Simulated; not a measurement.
# In2Tb2Au4, a composed functional: a self-consistent calculation at fixed positions

Program: an electronic-structure code (development build), plane waves with its own PAW datasets. The cell is a crystal's, with a point defect. It was generated, and needn't be a real material.

## Input

Lengths are in Å, energies in eV and positions fractional. Keys for the starting density, mixing and convergence are left out.

```yaml
crystal:
  lattice:
    - [-6.922098, 3.709254, 3.403777]
    - [3.480139, -0.070203, 3.512159]
    - [3.34055, 3.398871, 0.069385]
  atoms:
    - { symbol: In, position: [0.02055, 0.979819, 0.016406] }
    - { symbol: In, position: [0.503772, 0.529601, 0.485632] }
    - { symbol: Tb, position: [0.223907, 0.753467, 0.752104] }
    - { symbol: Au, position: [0.775682, 0.262123, 0.255579] }
    - { symbol: Au, position: [0.130544, 0.320574, 0.415245] }
    - { symbol: Au, position: [0.630455, 0.89137, 0.910758] }
    - { symbol: Tb, position: [0.398341, 0.181348, 0.099792] }
    - { symbol: Au, position: [0.873707, 0.655567, 0.603803] }
kpoints:
  mp_grid: { grid: [3, 4, 5], shift: [0.0, 0.5, 0.0] }
magnetization:
  spin_polarized: false
scf:
  occupations: { method: fermi_dirac }
  lower_state_search: "off"
hamiltonian:
  pseudopotentials: { kind: paw }
  xc: { exchange: { rpw86: 0.56, slater: 0.44 }, correlation: lyp }
basis:
  ecutwfc: 420
```

## Result

- Free energy: -82807.7820 eV per cell, -10350.9727 eV per atom (its zero depends on the PAW datasets)
- Energy extrapolated to zero smearing: -82806.9994 eV per cell
- Valence electrons: 140
- k-points at the start of the run: 30
- Spin: not polarised

Electrons near each atom are the smooth valence density's integral over a sphere (radii in Å: In 1.40, Tb 1.40, Au 1.40). The spheres may overlap, only waves up to 11 Å⁻¹ are summed, and the values aren't ionic charges.

| Atom | Electrons |
|---|---|
| In 1 | 11.56 |
| In 2 | 11.66 |
| Tb 3 | 17.12 |
| Au 4 | 17.78 |
| Au 5 | 17.99 |
| Au 6 | 17.80 |
| Tb 7 | 17.09 |
| Au 8 | 17.84 |

Long-wave Fourier components of the smooth valence density, as the integral over the cell of the density times exp(-iG·r), in electrons:

| h k l | d, Å | Re | Im |
|---|---|---|---|
| 1 0 0 | 8.115 | 3.96 | 1.18 |
| 0 1 0 | 4.214 | 2.14 | -2.21 |
| 1 -1 -1 | 4.122 | -8.68 | 1.19 |
| 0 0 1 | 4.111 | -0.59 | -1.27 |
| 1 -1 0 | 4.090 | 0.23 | -2.40 |
| 2 0 0 | 4.058 | -6.71 | -3.74 |
| 0 1 1 | 3.980 | -9.87 | 1.22 |
| 1 0 -1 | 3.874 | -20.9 | -1.44 |
| 1 0 1 | 3.490 | -8.84 | 3.07 |
| 1 1 0 | 3.466 | -7.41 | 3.38 |
| 2 -1 -1 | 3.431 | -9.98 | -1.09 |
| 2 -1 0 | 3.268 | -3.47 | -8.17 |
| 1 1 1 | 3.198 | -4.84 | 6.12 |
| 2 0 -1 | 3.095 | -4.10 | 1.38 |

This state isn't known to be the ground state. Spin polarisation was switched off, and a magnetic state may lie much lower.
